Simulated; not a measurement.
# TiS2Zr, a composed functional: a self-consistent calculation at fixed positions

Program: an electronic-structure code (development build), plane waves with its own PAW datasets. The cell is a known structure type with other elements put in, then strained and with its atoms displaced. It was generated, and needn't be a real material.

## Input

Lengths are in Å, energies in eV and positions fractional. Keys for the starting density, mixing and convergence are left out.

```yaml
crystal:
  lattice:
    - [1.785235, 3.001032, 0.002224]
    - [-1.758805, 2.985772, 0.072005]
    - [-0.124834, 0.076667, 6.295173]
  atoms:
    - { symbol: Ti, position: [0.96608, 0.016767, 0.98552], spin: 1.0 }
    - { symbol: S, position: [0.400516, 0.284245, 0.239429] }
    - { symbol: S, position: [0.656615, 0.676877, 0.761055] }
    - { symbol: Zr, position: [0.068827, 0.913029, 0.50919] }
kpoints:
  mp_grid: { grid: [6, 6, 3], shift: [0, 0, 0] }
magnetization:
  spin_polarized: true
scf:
  occupations: { method: gaussian, width: 0.216 }
hamiltonian:
  pseudopotentials: { kind: paw }
  xc: { exchange: pbe, correlation: pbe, exx: { coeff: 0.116 } }
basis:
  ecutwfc: 420
```

## Result

- Free energy: -8494.1626 eV per cell, -2123.5406 eV per atom (its zero depends on the PAW datasets)
- Energy extrapolated to zero smearing: -8494.1482 eV per cell
- Valence electrons: 36
- k-points at the start of the run: 56
- Spin: collinear
- Total spin moment of the cell: about 0.6 μB

Electrons near each atom are the smooth valence density's integral over a sphere (radii in Å: Ti 1.40, S 1.32, Zr 1.40). The spheres may overlap, only waves up to 11 Å⁻¹ are summed, and the values aren't ionic charges. The spin moments are the program's own, from other spheres that don't overlap.

| Atom | Electrons | Spin moment, μB |
|---|---|---|
| Ti 1 | 11.06 | 0.38 |
| S 2 | 5.58 | -0.01 |
| S 3 | 5.75 | 0.00 |
| Zr 4 | 10.26 | 0.03 |

Long-wave Fourier components of the smooth valence density, as its integral over the cell times exp(-iG·r), in electrons:

| h k l | d, Å | Re | Im |
|---|---|---|---|
| 0 0 1 | 6.290 | 1.16 | 1.52 |
| 0 0 2 | 3.145 | 7.94 | 0.69 |
| 1 0 0 | 3.061 | 9.00 | -0.26 |
| 0 1 0 | 3.036 | 10.7 | 2.14 |
| 1 1 0 | 2.993 | 10.7 | 1.59 |
| 0 1 1 | 2.785 | -2.30 | -3.19 |
| 1 0 -1 | 2.776 | 4.77 | 2.28 |
| 1 0 1 | 2.729 | -1.50 | 5.17 |
| 1 1 1 | 2.729 | 5.11 | 0.83 |
| 0 1 -1 | 2.685 | 6.14 | -3.84 |
| 1 1 -1 | 2.677 | -2.27 | -0.54 |
| 0 1 2 | 2.237 | 9.58 | 2.05 |
| 1 0 -2 | 2.217 | 11.0 | -1.39 |
| 1 1 2 | 2.195 | 10.2 | 1.47 |

This state isn't known to be the ground state.
